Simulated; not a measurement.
# IYbBi2O4, a composed functional: a self-consistent calculation at fixed positions

Program: an electronic-structure code (development build), plane waves with its own PAW datasets. The cell is strained, with displaced atoms. It was generated, and needn't be a real material.

## Input

Lengths are in Å, energies in eV and positions fractional. Keys for the starting density, mixing and convergence are left out.

```yaml
crystal:
  lattice:
    - [3.933857, -0.015667, -0.068236]
    - [-0.015667, 3.977723, -0.052771]
    - [-0.168134, -0.130028, 9.678387]
  atoms:
    - { symbol: I, position: [0.995538, 0.958303, 0.475523] }
    - { symbol: Yb, position: [0.030602, 0.077044, 0.005863] }
    - { symbol: Bi, position: [0.454988, 0.465053, 0.758213] }
    - { symbol: Bi, position: [0.560474, 0.498101, 0.263012] }
    - { symbol: O, position: [0.497232, 0.021821, 0.854755] }
    - { symbol: O, position: [0.039639, 0.473842, 0.862017] }
    - { symbol: O, position: [0.469368, 0.970539, 0.119486] }
    - { symbol: O, position: [0.988867, 0.451518, 0.133472] }
kpoints:
  mp_grid: { grid: [5, 5, 2], shift: [0.0, 0.0, 0.0] }
magnetization:
  spin_polarized: false
scf:
  occupations: { method: gaussian, width: 0.0147 }
  lower_state_search: "off"
hamiltonian:
  pseudopotentials: { kind: paw }
  xc:
    exchange: { pbe: { weight: 1.0, kappa: 0.462, mu: 0.2528 } }
    correlation: pbesol
basis:
  ecutwfc: 420
```

## Result

- Free energy: -48531.9393 eV per cell, -6066.4924 eV per atom (its zero depends on the PAW datasets)
- Energy extrapolated to zero smearing: -48531.9386 eV per cell
- Valence electrons: 95
- k-points at the start of the run: 26
- Spin: not polarised

Electrons near each atom are the smooth valence density's integral over a sphere (radii in Å: I 1.40, Yb 1.40, Bi 1.40, O 0.95). The spheres may overlap, only waves up to 11 Å⁻¹ are summed, and the values aren't ionic charges.

| Atom | Electrons |
|---|---|
| I 1 | 15.12 |
| Yb 2 | 22.51 |
| Bi 3 | 13.03 |
| Bi 4 | 12.63 |
| O 5 | 5.70 |
| O 6 | 5.77 |
| O 7 | 5.63 |
| O 8 | 5.75 |

Long-wave Fourier components of the smooth valence density, as its integral over the cell times exp(-iG·r), in electrons:

| h k l | d, Å | Re | Im |
|---|---|---|---|
| 0 0 1 | 9.671 | 22.2 | -2.51 |
| 0 0 2 | 4.836 | 8.46 | 5.39 |
| 0 1 0 | 3.977 | 9.22 | -9.93 |
| 1 0 0 | 3.932 | 12.0 | -4.30 |
| 0 1 -1 | 3.713 | 2.73 | -11.1 |
| 1 0 -1 | 3.688 | -0.19 | -2.13 |
| 0 1 1 | 3.643 | 8.19 | -14.6 |
| 1 0 1 | 3.599 | 12.8 | -8.90 |
| 0 0 3 | 3.224 | -7.05 | -9.05 |
| 0 1 -2 | 3.113 | 41.0 | -2.52 |
| 1 0 -2 | 3.104 | 41.0 | -3.40 |
| 0 1 2 | 3.032 | 39.5 | -3.12 |
| 1 0 2 | 3.000 | 40.1 | -3.52 |
| 1 -1 0 | 2.808 | 21.5 | 2.07 |

This state isn't known to be the ground state.
